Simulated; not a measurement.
# Nd2Rb2Pd8, PBEsol: a self-consistent calculation at fixed positions

Program: an electronic-structure code (development build), plane waves with its own PAW datasets. The cell is a known structure type with other elements put in, then strained and with its atoms displaced. It was generated, and needn't be a real material.

## Input

Lengths are in Å, energies in eV and positions fractional. Keys for the starting density, mixing and convergence are left out.

```yaml
crystal:
  lattice:
    - [5.918588, -0.021156, -0.017405]
    - [-0.021156, 6.010182, -0.077655]
    - [-0.022787, -0.10167, 7.655735]
  atoms:
    - { symbol: Nd, position: [0.247391, 0.251977, 0.501681] }
    - { symbol: Nd, position: [0.747644, 0.747067, 0.506157] }
    - { symbol: Rb, position: [0.252135, 0.25202, 0.003015] }
    - { symbol: Rb, position: [0.74393, 0.751165, 0.005657] }
    - { symbol: Pd, position: [0.616908, 0.106473, 0.293414] }
    - { symbol: Pd, position: [0.395548, 0.600689, 0.291607] }
    - { symbol: Pd, position: [0.884255, 0.393954, 0.296536] }
    - { symbol: Pd, position: [0.104206, 0.894711, 0.297977] }
    - { symbol: Pd, position: [0.603841, 0.389706, 0.69979] }
    - { symbol: Pd, position: [0.382953, 0.886005, 0.702606] }
    - { symbol: Pd, position: [0.890834, 0.109553, 0.707665] }
    - { symbol: Pd, position: [0.0986, 0.612315, 0.708214] }
kpoints:
  mp_grid: { grid: [3, 3, 3], shift: [0.0, 0.5, 0.0] }
magnetization:
  spin_polarized: false
scf:
  occupations: { method: fermi_dirac }
  lower_state_search: "off"
hamiltonian:
  pseudopotentials: { kind: paw }
  xc: pbesol
basis:
  ecutwfc: 420
```

## Result

- Free energy: -76154.9153 eV per cell, -6346.2429 eV per atom (its zero depends on the PAW datasets)
- Energy extrapolated to zero smearing: -76154.3344 eV per cell
- Valence electrons: 190
- k-points at the start of the run: 14
- Spin: not polarised

Electrons near each atom are the smooth valence density's integral over a sphere (radii in Å: Nd 1.40, Rb 1.40, Pd 1.40). The spheres may overlap, only waves up to 11 Å⁻¹ are summed, and the values aren't ionic charges.

| Atom | Electrons |
|---|---|
| Nd 1 | 11.77 |
| Nd 2 | 11.79 |
| Rb 3 | 7.52 |
| Rb 4 | 7.53 |
| Pd 5 | 17.34 |
| Pd 6 | 17.27 |
| Pd 7 | 17.36 |
| Pd 8 | 17.27 |
| Pd 9 | 17.33 |
| Pd 10 | 17.34 |
| Pd 11 | 17.31 |
| Pd 12 | 17.36 |

Long-wave Fourier components of the smooth valence density, as its integral over the cell times exp(-iG·r), in electrons:

| h k l | d, Å | Re | Im |
|---|---|---|---|
| 0 0 1 | 7.654 | -46.4 | 0.10 |
| 0 1 0 | 6.008 | -0.75 | -0.02 |
| 1 0 0 | 5.918 | 0.57 | 1.68 |
| 0 1 -1 | 4.787 | 1.45 | -0.12 |
| 1 0 -1 | 4.696 | -1.99 | -1.76 |
| 1 0 1 | 4.668 | 1.40 | 0.53 |
| 0 1 1 | 4.667 | -0.85 | 0.54 |
| 1 -1 0 | 4.232 | -13.6 | -0.97 |
| 1 1 0 | 4.201 | 17.2 | 0.31 |
| 0 0 2 | 3.827 | -64.3 | -1.71 |
| 1 -1 1 | 3.726 | 6.58 | 0.18 |
| 1 1 -1 | 3.719 | -6.82 | 1.26 |
| 1 -1 -1 | 3.681 | 4.14 | 2.86 |
| 1 1 1 | 3.648 | -6.42 | 0.31 |

This state isn't known to be the ground state.
